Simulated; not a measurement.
# AgNiSe4In2, PBE: a self-consistent calculation at fixed positions

Program: an electronic-structure code (development build), plane waves with its own PAW datasets. The cell is a crystal's, with a point defect. It was generated, and needn't be a real material.

## Input

Lengths are in Å, energies in eV and positions fractional. Keys for the starting density, mixing and convergence are left out.

```yaml
crystal:
  lattice:
    - [-0.027387, 6.030468, 0.058723]
    - [5.927859, -0.027387, -0.115602]
    - [3.061143, 2.945202, -5.712818]
  atoms:
    - { symbol: Ag, position: [0.026641, 0.958742, 0.954926] }
    - { symbol: Ni, position: [0.673693, 0.257548, 0.495535] }
    - { symbol: Se, position: [0.359776, 0.337317, 0.796649] }
    - { symbol: Se, position: [0.60114, 0.12409, 0.269379] }
    - { symbol: Se, position: [0.784474, 0.918479, 0.786418] }
    - { symbol: Se, position: [0.141126, 0.620124, 0.215599] }
    - { symbol: In, position: [0.574323, 0.558409, 0.956268] }
    - { symbol: In, position: [0.250479, 0.739096, 0.497413] }
  symmetry: { detect: false, time_reversal: true }
kpoints:
  mp_grid: { grid: [4, 4, 3], shift: [0.5, 0.0, 0.0] }
magnetization:
  spin_polarized: true
scf:
  occupations: { method: cold, width: 0.0152 }
  lower_state_search: "off"
hamiltonian:
  pseudopotentials: { kind: paw }
  xc: pbe
basis:
  ecutwfc: 420
```

## Result

- Free energy: -46500.4920 eV per cell, -5812.5615 eV per atom (its zero depends on the PAW datasets)
- Energy extrapolated to zero smearing: -46500.4920 eV per cell
- Valence electrons: 127
- k-points at the start of the run: 24
- Spin: collinear
- Total spin moment of the cell: about 1.0 μB

Electrons near each atom are the smooth valence density's integral over a sphere (radii in Å: Ag 1.40, Ni 1.38, Se 1.40, In 1.40). The spheres may overlap, only waves up to 11 Å⁻¹ are summed, and the values aren't ionic charges. The spin moments are the program's own, from other spheres that don't overlap.

| Atom | Electrons | Spin moment, μB |
|---|---|---|
| Ag 1 | 18.32 | 0.02 |
| Ni 2 | 17.44 | 0.78 |
| Se 3 | 15.09 | 0.03 |
| Se 4 | 15.17 | 0.03 |
| Se 5 | 15.74 | 0.02 |
| Se 6 | 15.10 | 0.02 |
| In 7 | 12.05 | 0.00 |
| In 8 | 11.41 | -0.01 |

Long-wave Fourier components of the smooth valence density, as its integral over the cell times exp(-iG·r), in electrons:

| h k l | d, Å | Re | Im |
|---|---|---|---|
| 0 0 1 | 5.680 | 7.81 | 6.35 |
| 1 0 0 | 5.369 | -9.01 | 6.19 |
| 0 1 1 | 5.339 | 6.41 | 21.6 |
| 1 0 1 | 5.284 | 9.82 | -6.23 |
| 0 1 0 | 5.171 | 9.23 | -3.15 |
| 1 -1 0 | 4.244 | -3.67 | -6.60 |
| 1 1 1 | 4.208 | -1.13 | -6.12 |
| 1 -1 -1 | 3.470 | 50.6 | -45.9 |
| 1 1 2 | 3.404 | 38.0 | -32.1 |
| 1 1 0 | 3.359 | 32.0 | 47.1 |
| 1 -1 1 | 3.334 | 38.7 | 49.8 |
| 0 1 2 | 3.248 | 4.27 | 12.5 |
| 1 0 -1 | 3.235 | 17.9 | -5.21 |
| 1 0 2 | 3.179 | -1.88 | -0.60 |

This state isn't known to be the ground state.
